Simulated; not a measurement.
# H4Cl4, PBEsol: a self-consistent calculation at fixed positions

Program: an electronic-structure code (development build), plane waves with its own PAW datasets. The cell is a known structure type with other elements put in, at an estimated volume, with no exact symmetry. It was generated, and needn't be a real material.

## Input

Lengths are in Å, energies in eV and positions fractional. Keys for the starting density, mixing and convergence are left out.

```yaml
crystal:
  lattice:
    - [-2.75597462, 2.64440299, 5.45719375]
    - [2.72977994, -2.81930541, 5.53154863]
    - [2.86578905, 2.85476598, -0.05027428]
  atoms:
    - { symbol: H, position: [0.998007, 0.992438, 0.971207] }
    - { symbol: H, position: [0.989353, 0.505561, 0.50421] }
    - { symbol: H, position: [0.496828, 0.986701, 0.485338] }
    - { symbol: H, position: [0.499587, 0.486509, 0.029142] }
    - { symbol: Cl, position: [0.249183, 0.251891, 0.010068] }
    - { symbol: Cl, position: [0.243669, 0.752441, 0.48705] }
    - { symbol: Cl, position: [0.753359, 0.24794, 0.473363] }
    - { symbol: Cl, position: [0.739455, 0.762515, 0.003338] }
kpoints:
  mp_grid: { grid: [3, 3, 5], shift: [0.0, 0.5, 0.5] }
magnetization:
  spin_polarized: false
scf:
  occupations: { method: fermi_dirac }
  lower_state_search: "off"
hamiltonian:
  pseudopotentials: { kind: paw }
  xc: pbesol
basis:
  ecutwfc: 420
```

## Result

- Free energy: -4296.3451 eV per cell, -537.0431 eV per atom (its zero depends on the PAW datasets)
- Energy extrapolated to zero smearing: -4296.3195 eV per cell
- Valence electrons: 32
- k-points at the start of the run: 23
- Spin: not polarised

Electrons near each atom are the smooth valence density's integral over a sphere (radii in Å: H 0.66, Cl 1.28). The spheres may overlap, only waves up to 11 Å⁻¹ are summed, and the values aren't ionic charges.

| Atom | Electrons |
|---|---|
| H 1 | 0.28 |
| H 2 | 0.28 |
| H 3 | 0.28 |
| H 4 | 0.29 |
| Cl 5 | 5.91 |
| Cl 6 | 5.91 |
| Cl 7 | 5.91 |
| Cl 8 | 5.91 |

Long-wave Fourier components of the smooth valence density, as its integral over the cell times exp(-iG·r), in electrons:

| h k l | d, Å | Re | Im |
|---|---|---|---|
| 0 1 0 | 6.386 | 0.57 | 0.03 |
| 1 0 0 | 6.271 | 0.00 | 0.02 |
| 1 1 0 | 5.492 | 0.00 | 0.21 |
| 0 0 1 | 4.044 | 0.06 | -1.64 |
| 1 -1 0 | 3.871 | -0.04 | 0.55 |
| 0 1 -1 | 3.434 | 0.70 | -0.21 |
| 1 0 -1 | 3.427 | -0.67 | -0.16 |
| 0 1 1 | 3.399 | -0.36 | -0.03 |
| 1 0 1 | 3.371 | -0.31 | 0.21 |
| 1 2 0 | 3.335 | -0.29 | -0.09 |
| 1 1 -1 | 3.297 | -13.7 | 0.78 |
| 2 1 0 | 3.286 | 0.58 | 0.02 |
| 1 1 1 | 3.218 | -13.2 | -0.43 |
| 0 2 0 | 3.193 | -13.1 | 0.90 |

This state isn't known to be the ground state.
